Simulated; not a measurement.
# Ti2N2Br2, a composed functional: a self-consistent calculation at fixed positions

Program: an electronic-structure code (development build), plane waves with its own PAW datasets. The cell is strained, with displaced atoms. It was generated, and needn't be a real material.

## Input

Lengths are in Å, energies in eV and positions fractional. Keys for the starting density, mixing and convergence are left out.

```yaml
crystal:
  lattice:
    - [3.872442, 0.049733, 0.030543]
    - [0.042413, 3.405811, -0.003297]
    - [0.064805, -0.008202, 8.166283]
  atoms:
    - { symbol: Ti, position: [0.988208, 0.503002, 0.087333], spin: 1.0 }
    - { symbol: Ti, position: [0.510595, 0.015138, 0.925996], spin: 1.0 }
    - { symbol: "N", position: [0.038167, 0.004272, 0.967162], spin: 0.0 }
    - { symbol: "N", position: [0.512391, 0.495553, 0.056243], spin: 0.0 }
    - { symbol: Br, position: [0.018208, 0.001749, 0.335141], spin: 0.0 }
    - { symbol: Br, position: [0.477697, 0.475684, 0.672817], spin: 0.0 }
kpoints:
  mp_grid: { grid: [3, 3, 1], shift: [0, 0, 0] }
magnetization:
  spin_polarized: true
scf:
  occupations: { method: fermi_dirac, width: 0.0133 }
hamiltonian:
  pseudopotentials: { kind: paw }
  xc:
    exchange: pbe
    correlation: pbe
    exx: { coeff: 0.121, omega: 0.232 }
basis:
  ecutwfc: 420
```

## Result

The hybrid ran on the mesh above. Its free energy and density were then corrected to a 5×5×3 mesh, by adding the change that a PBE run showed between the two meshes.

- Free energy: -11342.8378 eV per cell, -1890.4730 eV per atom (its zero depends on the PAW datasets)
- Valence electrons: 48
- k-points at the start of the run: 5
- Spin: collinear, with every site's spin moment under 0.01 μB

Electrons near each atom are the smooth valence density's integral over a sphere (radii in Å: Ti 1.40, N 1.02, Br 1.40). The spheres may overlap, only waves up to 11 Å⁻¹ are summed, and the values aren't ionic charges.

| Atom | Electrons |
|---|---|
| Ti 1 | 11.80 |
| Ti 2 | 11.69 |
| N 3 | 5.11 |
| N 4 | 5.09 |
| Br 5 | 6.10 |
| Br 6 | 6.08 |

Long-wave Fourier components of the smooth valence density, as the integral over the cell of the density times exp(-iG·r), in electrons:

| h k l | d, Å | Re | Im |
|---|---|---|---|
| 0 0 1 | 8.165 | 22.2 | -1.33 |
| 0 0 2 | 4.083 | 11.6 | -1.58 |
| 1 0 0 | 3.871 | -0.09 | -0.49 |
| 1 0 1 | 3.520 | 0.05 | -11.2 |
| 1 0 -1 | 3.477 | -0.90 | 12.6 |
| 0 1 0 | 3.405 | 0.01 | -1.41 |
| 0 1 -1 | 3.145 | -0.53 | -4.19 |
| 0 1 1 | 3.140 | 1.03 | 3.23 |
| 1 0 2 | 2.832 | 0.24 | -3.60 |
| 1 0 -2 | 2.787 | -0.90 | 4.37 |
| 0 0 3 | 2.722 | 9.67 | -1.39 |
| 0 1 -2 | 2.618 | 1.21 | -17.9 |
| 0 1 2 | 2.612 | 1.87 | 17.3 |
| 1 1 0 | 2.589 | -2.55 | 0.03 |

This state isn't known to be the ground state. A hybrid can settle in a wrong state on a partly filled d or f shell, so these values are doubtful.
